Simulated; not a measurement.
# DyGdRu4Si2C2, a composed functional: a self-consistent calculation at fixed positions

Program: an electronic-structure code (development build), plane waves with its own PAW datasets. The cell is a crystal's, with a point defect. It was generated, and needn't be a real material.

## Input

Lengths are in Å, energies in eV and positions fractional. Keys for the starting density, mixing and convergence are left out.

```yaml
crystal:
  lattice:
    - [3.833747, -0.001438, 0.002321]
    - [1.918951, -5.536911, -0.001919]
    - [-0.004338, -0.003982, -7.168374]
  atoms:
    - { symbol: Dy, position: [0.051804, 0.894642, 0.749328] }
    - { symbol: Gd, position: [0.945692, 0.106189, 0.243321] }
    - { symbol: Ru, position: [0.655011, 0.668477, 0.447349] }
    - { symbol: Ru, position: [0.350612, 0.327668, 0.942654] }
    - { symbol: Ru, position: [0.349562, 0.337208, 0.557146] }
    - { symbol: Ru, position: [0.664454, 0.670754, 0.052536] }
    - { symbol: Si, position: [0.777528, 0.463195, 0.751461] }
    - { symbol: Si, position: [0.242045, 0.547359, 0.249677] }
    - { symbol: C, position: [0.48566, 0.98937, 0.001903] }
    - { symbol: C, position: [0.530683, 0.994693, 0.497499] }
kpoints:
  mp_grid: { grid: [5, 3, 3], shift: [0.0, 0.0, 0.0] }
magnetization:
  spin_polarized: false
scf:
  occupations: { method: fermi_dirac }
  lower_state_search: standard
hamiltonian:
  pseudopotentials: { kind: paw }
  xc: { exchange: r2scan, correlation: pbe }
basis:
  ecutwfc: 500
```

## Result

- Free energy: -45296.9379 eV per cell, -4529.6938 eV per atom (its zero depends on the PAW datasets)
- Energy extrapolated to zero smearing: -45296.6727 eV per cell
- Valence electrons: 118
- k-points at the start of the run: 23
- Spin: not polarised

Electrons near each atom are the smooth valence density's integral over a sphere (radii in Å: Dy 1.40, Gd 1.40, Ru 1.40, Si 1.40, C 1.06). The spheres may overlap, only waves up to 11 Å⁻¹ are summed, and the values aren't ionic charges.

| Atom | Electrons |
|---|---|
| Dy 1 | 17.81 |
| Gd 2 | 15.86 |
| Ru 3 | 15.66 |
| Ru 4 | 15.53 |
| Ru 5 | 15.51 |
| Ru 6 | 15.72 |
| Si 7 | 3.98 |
| Si 8 | 3.92 |
| C 9 | 4.09 |
| C 10 | 3.98 |

Long-wave Fourier components of the smooth valence density, as its integral over the cell times exp(-iG·r), in electrons:

| h k l | d, Å | Re | Im |
|---|---|---|---|
| 0 0 1 | 7.168 | 0.63 | 2.74 |
| 0 1 0 | 5.536 | -0.18 | 1.89 |
| 0 1 1 | 4.384 | -0.92 | 0.54 |
| 0 1 -1 | 4.379 | 3.17 | -1.65 |
| 1 1 0 | 3.624 | -0.05 | 1.54 |
| 1 0 0 | 3.622 | -5.55 | 0.53 |
| 0 0 2 | 3.584 | 10.4 | -1.05 |
| 1 1 -1 | 3.235 | 17.0 | -2.80 |
| 1 0 -1 | 3.235 | -16.0 | -1.78 |
| 1 1 1 | 3.233 | -18.4 | 1.07 |
| 1 0 1 | 3.231 | 17.5 | 1.39 |
| 0 1 2 | 3.010 | -26.2 | -0.88 |
| 0 1 -2 | 3.007 | -25.8 | 0.19 |
| 0 2 0 | 2.768 | -7.93 | 2.52 |

This state isn't known to be the ground state.
